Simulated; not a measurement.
# SnN2O6Mg, Hartree-Fock: a self-consistent calculation at fixed positions

Program: an electronic-structure code (development build), plane waves with its own PAW datasets. The cell is a known structure type with other elements put in, at an estimated volume. It was generated, and needn't be a real material.

## Input

Lengths are in Å, energies in eV and positions fractional. Keys for the starting density, mixing and convergence are left out.

```yaml
crystal:
  lattice:
    - [2.39957, 4.156175, 0.0]
    - [-2.39957, 4.156175, 0.0]
    - [-2.39957, 1.385388, 5.074089]
  atoms:
    - { symbol: Sn, position: [0.5, 0.0, 0.5] }
    - { symbol: "N", position: [0.27, 0.46, 0.81] }
    - { symbol: "N", position: [0.73, 0.54, 0.19] }
    - { symbol: O, position: [0.524, 0.243, 0.735] }
    - { symbol: O, position: [0.233, 0.789, 0.735] }
    - { symbol: O, position: [0.978, 0.498, 0.735] }
    - { symbol: O, position: [0.476, 0.757, 0.265] }
    - { symbol: O, position: [0.767, 0.211, 0.265] }
    - { symbol: O, position: [0.022, 0.502, 0.265] }
    - { symbol: Mg, position: [0.0, 0.0, 0.0] }
kpoints:
  mp_grid: { grid: [3, 3, 2], shift: [0, 0, 0] }
magnetization:
  spin_polarized: false
scf:
  occupations: { method: fermi_dirac, width: 0.0168 }
hamiltonian:
  pseudopotentials: { kind: paw }
  xc: hf
basis:
  ecutwfc: 420
```

## Result

The hybrid ran on the mesh above. Its free energy and density were then corrected to a 5×5×4 mesh, by adding the change that a PBE run showed between the two meshes.

- Free energy: -11979.2138 eV per cell, -1197.9214 eV per atom (its zero depends on the PAW datasets)
- Valence electrons: 70
- k-points at the start of the run: 10
- Spin: not polarised

Electrons near each atom are the smooth valence density's integral over a sphere (radii in Å: Sn 1.40, N 1.02, O 0.95, Mg 1.40). The spheres may overlap, only waves up to 11 Å⁻¹ are summed, and the values aren't ionic charges.

| Atom | Electrons |
|---|---|
| Sn 1 | 11.94 |
| N 2 | 5.91 |
| N 3 | 5.91 |
| O 4 | 6.00 |
| O 5 | 6.00 |
| O 6 | 6.00 |
| O 7 | 6.00 |
| O 8 | 6.00 |
| O 9 | 6.00 |
| Mg 10 | 9.09 |

Long-wave Fourier components of the smooth valence density, as its integral over the cell times exp(-iG·r), in electrons:

| h k l | d, Å | Re | Im |
|---|---|---|---|
| 0 0 1 | 5.074 | -2.25 | 0.00 |
| 0 1 1 | 4.009 | -1.66 | 0.00 |
| 1 0 0 | 4.009 | -1.66 | 0.00 |
| 1 1 0 | 4.009 | -1.66 | 0.00 |
| 0 1 0 | 3.648 | 2.87 | 0.00 |
| 1 0 -1 | 3.648 | 2.87 | 0.00 |
| 1 1 1 | 3.648 | 2.87 | 0.00 |
| 1 0 1 | 2.807 | 24.8 | 0.00 |
| 0 1 2 | 2.807 | 24.8 | 0.00 |
| 1 1 -1 | 2.807 | 24.8 | 0.00 |
| 0 0 2 | 2.537 | -12.7 | 0.00 |
| 0 1 -1 | 2.456 | -3.27 | 0.00 |
| 1 0 -2 | 2.456 | -3.27 | 0.00 |
| 1 1 2 | 2.456 | -3.27 | 0.00 |

This state isn't known to be the ground state.
